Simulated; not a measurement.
# Zn4Rh2, PBE: a self-consistent calculation at fixed positions

Program: an electronic-structure code (development build), plane waves with its own PAW datasets. The cell is a known structure type with other elements put in, at an estimated volume. It was generated, and needn't be a real material.

## Input

Lengths are in Å, energies in eV and positions fractional. Keys for the starting density, mixing and convergence are left out.

```yaml
crystal:
  lattice:
    - [-2.067425, 3.331626, 3.397737]
    - [4.13485, 0.0, 0.0]
    - [2.067425, 3.331626, -3.397737]
  atoms:
    - { symbol: Zn, position: [0.21, 0.159, 0.892] }
    - { symbol: Zn, position: [0.608, 0.159, 0.29] }
    - { symbol: Zn, position: [0.79, 0.841, 0.108] }
    - { symbol: Zn, position: [0.392, 0.841, 0.71] }
    - { symbol: Rh, position: [0.797, 0.547, 0.703] }
    - { symbol: Rh, position: [0.203, 0.453, 0.297] }
kpoints:
  mp_grid: { grid: [4, 5, 4], shift: [0.5, 0.0, 0.5] }
magnetization:
  spin_polarized: false
scf:
  occupations: { method: fermi_dirac }
  lower_state_search: "off"
hamiltonian:
  pseudopotentials: { kind: paw }
  xc: pbe
basis:
  ecutwfc: 420
```

## Result

- Free energy: -26082.1116 eV per cell, -4347.0186 eV per atom (its zero depends on the PAW datasets)
- Energy extrapolated to zero smearing: -26082.0671 eV per cell
- Valence electrons: 82
- k-points at the start of the run: 26
- Spin: not polarised

Electrons near each atom are the smooth valence density's integral over a sphere (radii in Å: Zn 1.40, Rh 1.40). The spheres may overlap, only waves up to 11 Å⁻¹ are summed, and the values aren't ionic charges.

| Atom | Electrons |
|---|---|
| Zn 1 | 11.46 |
| Zn 2 | 11.46 |
| Zn 3 | 11.46 |
| Zn 4 | 11.46 |
| Rh 5 | 15.93 |
| Rh 6 | 15.93 |

Long-wave Fourier components of the smooth valence density, as its integral over the cell times exp(-iG·r), in electrons:

| h k l | d, Å | Re | Im |
|---|---|---|---|
| 0 0 1 | 4.758 | 2.64 | 0.00 |
| 1 0 0 | 4.758 | -2.64 | 0.00 |
| 0 1 0 | 3.532 | -3.33 | 0.00 |
| 1 -1 -1 | 3.532 | -3.33 | 0.00 |
| 1 0 -1 | 3.398 | 4.74 | 0.00 |
| 1 0 1 | 3.332 | 5.24 | 0.00 |
| 0 1 -1 | 2.442 | 18.1 | 0.00 |
| 1 1 0 | 2.442 | -18.1 | 0.00 |
| 1 -1 -2 | 2.442 | 18.1 | 0.00 |
| 2 -1 -1 | 2.442 | -18.1 | 0.00 |
| 2 -1 0 | 2.424 | 29.3 | 0.00 |
| 0 1 2 | 2.424 | 29.3 | 0.00 |
| 1 1 1 | 2.424 | 29.3 | 0.00 |
| 1 -1 1 | 2.424 | 29.3 | 0.00 |

This state isn't known to be the ground state.
